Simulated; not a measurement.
# Co2MoB4, BLYP: a self-consistent calculation at fixed positions

Program: an electronic-structure code (development build), plane waves with its own PAW datasets. The cell is strained, with displaced atoms. It was generated, and needn't be a real material.

## Input

Lengths are in Å, energies in eV and positions fractional. Keys for the starting density, mixing and convergence are left out.

```yaml
crystal:
  lattice:
    - [-0.046086, 0.043821, 3.071708]
    - [3.148676, -0.026658, -0.047018]
    - [1.542965, 6.460292, -1.468106]
  atoms:
    - { symbol: Co, position: [0.19685, 0.817782, 0.389131], spin: 3, spin_axis: [0.22683, 0.94972, -0.21582] }
    - { symbol: Co, position: [0.864897, 0.129487, 0.642038], spin: -3, spin_axis: [0.22683, 0.94972, -0.21582] }
    - { symbol: Mo, position: [0.487386, 0.963157, 0.015273], spin: 2, spin_axis: [0.22683, 0.94972, -0.21582] }
    - { symbol: B, position: [0.393776, 0.644843, 0.768394] }
    - { symbol: B, position: [0.654151, 0.400454, 0.260035] }
    - { symbol: B, position: [0.920105, 0.581112, 0.888259] }
    - { symbol: B, position: [0.057964, 0.409203, 0.112191] }
kpoints:
  mp_grid: { grid: [6, 6, 3], shift: [0.0, 0.5, 0.0] }
magnetization:
  noncollinear: true
  spin_orbit: false
scf:
  occupations: { method: fermi_dirac }
hamiltonian:
  pseudopotentials: { kind: paw }
  xc: blyp
basis:
  ecutwfc: 420
```

## Result

- Free energy: -15861.2263 eV per cell, -2265.8895 eV per atom (its zero depends on the PAW datasets)
- Energy extrapolated to zero smearing: -15861.1462 eV per cell
- Valence electrons: 60
- k-points at the start of the run: 54
- Spin: spinor wavefunctions
- Total spin moment of the cell: about (0.1, 0.3, -0.1) μB

Electrons near each atom are the smooth valence density's integral over a sphere (radii in Å: Co 1.39, Mo 1.40, B 1.15). The spheres may overlap, only waves up to 11 Å⁻¹ are summed, and the values aren't ionic charges. The spin moments are the program's own, under a smooth weight round each atom that overlaps its neighbours', so an atom can show some of a neighbour's spin and they needn't add up to the total.

| Atom | Electrons | Spin moment (x, y, z), μB |
|---|---|---|
| Co 1 | 16.71 | 0.07, 0.30, -0.07 |
| Co 2 | 16.86 | 0.01, 0.03, -0.01 |
| Mo 3 | 13.42 | 0.00, -0.01, 0.00 |
| B 4 | 3.36 | 0.00, 0.00, 0.00 |
| B 5 | 3.16 | 0.00, 0.00, 0.00 |
| B 6 | 3.95 | 0.00, 0.00, 0.00 |
| B 7 | 3.83 | 0.00, 0.00, 0.00 |

Long-wave Fourier components of the smooth valence density, as its integral over the cell times exp(-iG·r), in electrons:

| h k l | d, Å | Re | Im |
|---|---|---|---|
| 0 0 1 | 6.493 | -5.99 | 0.99 |
| 0 0 2 | 3.247 | 5.19 | -0.95 |
| 0 1 0 | 3.070 | 17.2 | 4.48 |
| 0 1 1 | 3.047 | 7.93 | 1.86 |
| 1 0 0 | 3.006 | 5.52 | -2.59 |
| 1 0 -1 | 2.969 | -0.27 | -1.63 |
| 0 1 -1 | 2.565 | -15.1 | -3.93 |
| 1 0 1 | 2.538 | -25.2 | 6.23 |
| 0 1 2 | 2.526 | -13.0 | 0.32 |
| 1 0 -2 | 2.472 | -23.1 | -1.55 |
| 1 -1 -1 | 2.231 | 13.7 | -4.78 |
| 1 1 0 | 2.166 | 15.4 | -2.76 |
| 0 0 3 | 2.164 | 18.1 | -5.71 |
| 1 -1 0 | 2.131 | -13.9 | 3.82 |

This state isn't known to be the ground state.
